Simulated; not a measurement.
# Os4Lu4Si4, PBE: a self-consistent calculation at fixed positions

Program: an electronic-structure code (development build), plane waves with its own PAW datasets. The cell is a known structure type with other elements put in, then strained and with its atoms displaced. It was generated, and needn't be a real material.

## Input

Lengths are in Å, energies in eV and positions fractional. Keys for the starting density, mixing and convergence are left out.

```yaml
crystal:
  lattice:
    - [6.661664, -0.101817, -0.038005]
    - [-0.063314, 4.094168, -0.12838]
    - [-0.042504, -0.230892, 7.197133]
  atoms:
    - { symbol: Os, position: [0.378698, 0.200604, 0.431617] }
    - { symbol: Os, position: [0.119648, 0.711096, 0.877529] }
    - { symbol: Os, position: [0.840687, 0.295937, 0.076194] }
    - { symbol: Os, position: [0.639254, 0.715115, 0.565238] }
    - { symbol: Lu, position: [0.960658, 0.224019, 0.651519] }
    - { symbol: Lu, position: [0.498789, 0.730158, 0.187583] }
    - { symbol: Lu, position: [0.508073, 0.281858, 0.811361] }
    - { symbol: Lu, position: [0.034486, 0.738039, 0.29809] }
    - { symbol: Si, position: [0.225565, 0.251401, 0.098748] }
    - { symbol: Si, position: [0.278455, 0.758288, 0.631616] }
    - { symbol: Si, position: [0.685967, 0.280471, 0.398111] }
    - { symbol: Si, position: [0.781742, 0.738017, 0.86663] }
kpoints:
  mp_grid: { grid: [3, 5, 3], shift: [0.5, 0.5, 0.0] }
magnetization:
  spin_polarized: false
scf:
  occupations: { method: fermi_dirac, width: 0.1291 }
  lower_state_search: "off"
hamiltonian:
  pseudopotentials: { kind: paw }
  xc: pbe
basis:
  ecutwfc: 420
```

## Result

- Free energy: -107014.0732 eV per cell, -8917.8394 eV per atom (its zero depends on the PAW datasets)
- Energy extrapolated to zero smearing: -107013.8704 eV per cell
- Valence electrons: 180
- k-points at the start of the run: 23
- Spin: not polarised

Electrons near each atom are the smooth valence density's integral over a sphere (radii in Å: Os 1.40, Lu 1.40, Si 1.40). The spheres may overlap, only waves up to 11 Å⁻¹ are summed, and the values aren't ionic charges.

| Atom | Electrons |
|---|---|
| Os 1 | 15.36 |
| Os 2 | 15.34 |
| Os 3 | 15.00 |
| Os 4 | 15.45 |
| Lu 5 | 23.23 |
| Lu 6 | 23.23 |
| Lu 7 | 23.27 |
| Lu 8 | 23.12 |
| Si 9 | 3.67 |
| Si 10 | 4.37 |
| Si 11 | 4.89 |
| Si 12 | 4.23 |

Long-wave Fourier components of the smooth valence density, as its integral over the cell times exp(-iG·r), in electrons:

| h k l | d, Å | Re | Im |
|---|---|---|---|
| 0 0 1 | 7.186 | -5.94 | 0.96 |
| 1 0 0 | 6.659 | -3.27 | 4.81 |
| 1 0 -1 | 4.916 | 2.80 | -0.93 |
| 1 0 1 | 4.853 | -9.96 | 1.76 |
| 0 1 0 | 4.087 | -10.4 | 0.86 |
| 0 1 -1 | 3.654 | -52.1 | 3.40 |
| 0 0 2 | 3.593 | -27.5 | -5.08 |
| 1 -1 0 | 3.533 | -6.80 | -7.78 |
| 0 1 1 | 3.459 | 33.8 | 3.41 |
| 1 1 0 | 3.435 | 13.4 | -1.21 |
| 2 0 0 | 3.329 | 59.0 | -1.80 |
| 1 -1 1 | 3.232 | -16.9 | 2.26 |
| 1 0 -2 | 3.179 | -24.9 | 10.8 |
| 1 1 -1 | 3.175 | 22.3 | -0.50 |

This state isn't known to be the ground state.
